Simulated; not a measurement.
# I4Te3F, r2SCAN: a self-consistent calculation at fixed positions

Program: an electronic-structure code (development build), plane waves with its own PAW datasets. The cell is a crystal's, with a point defect. It was generated, and needn't be a real material.

## Input

Lengths are in Å, energies in eV and positions fractional. Keys for the starting density, mixing and convergence are left out.

```yaml
crystal:
  lattice:
    - [-0.045042, 3.952099, 0.057495]
    - [7.213506, -2.058891, 0.031466]
    - [-0.366954, 1.849332, -8.778556]
  atoms:
    - { symbol: I, position: [0.707042, 0.115254, 0.816571] }
    - { symbol: I, position: [0.416208, 0.910159, 0.185696] }
    - { symbol: Te, position: [0.938903, 0.687485, 0.834285] }
    - { symbol: Te, position: [0.056545, 0.305266, 0.172361] }
    - { symbol: I, position: [0.138346, 0.723615, 0.571062] }
    - { symbol: I, position: [0.927907, 0.226828, 0.439432] }
    - { symbol: F, position: [0.292603, 0.432911, 0.846063] }
    - { symbol: Te, position: [0.736273, 0.626607, 0.226319] }
kpoints:
  mp_grid: { grid: [5, 3, 2], shift: [0.0, 0.0, 0.5] }
magnetization:
  spin_polarized: false
scf:
  occupations: { method: fermi_dirac }
  lower_state_search: "off"
hamiltonian:
  pseudopotentials: { kind: paw }
  xc: r2scan
basis:
  ecutwfc: 500
```

## Result

- Free energy: -51901.8672 eV per cell, -6487.7334 eV per atom (its zero depends on the PAW datasets)
- Energy extrapolated to zero smearing: -51901.7800 eV per cell
- Valence electrons: 123
- k-points at the start of the run: 15
- Spin: not polarised

Electrons near each atom are the smooth valence density's integral over a sphere (radii in Å: I 1.40, Te 1.40, F 0.96). The spheres may overlap, only waves up to 11 Å⁻¹ are summed, and the values aren't ionic charges.

| Atom | Electrons |
|---|---|
| I 1 | 14.99 |
| I 2 | 15.13 |
| Te 3 | 14.00 |
| Te 4 | 14.12 |
| I 5 | 15.24 |
| I 6 | 15.22 |
| F 7 | 6.59 |
| Te 8 | 14.03 |

Long-wave Fourier components of the smooth valence density, as its integral over the cell times exp(-iG·r), in electrons:

| h k l | d, Å | Re | Im |
|---|---|---|---|
| 0 0 1 | 8.801 | 4.22 | -8.34 |
| 0 1 0 | 7.182 | -2.37 | 5.00 |
| 0 1 -1 | 5.700 | 5.44 | -1.07 |
| 0 1 1 | 5.438 | -5.67 | 0.65 |
| 0 0 2 | 4.401 | -26.4 | 2.06 |
| 0 1 -2 | 3.835 | -14.6 | -4.94 |
| 1 -1 0 | 3.757 | -23.3 | 9.89 |
| 1 -1 1 | 3.732 | 16.8 | -7.59 |
| 1 0 0 | 3.732 | 22.6 | 7.02 |
| 0 1 2 | 3.675 | 15.4 | -7.22 |
| 1 0 1 | 3.670 | -14.4 | 9.19 |
| 0 2 0 | 3.591 | -27.5 | -15.0 |
| 0 2 -1 | 3.382 | -1.42 | 5.62 |
| 0 2 1 | 3.270 | 33.5 | 6.31 |

This state isn't known to be the ground state.
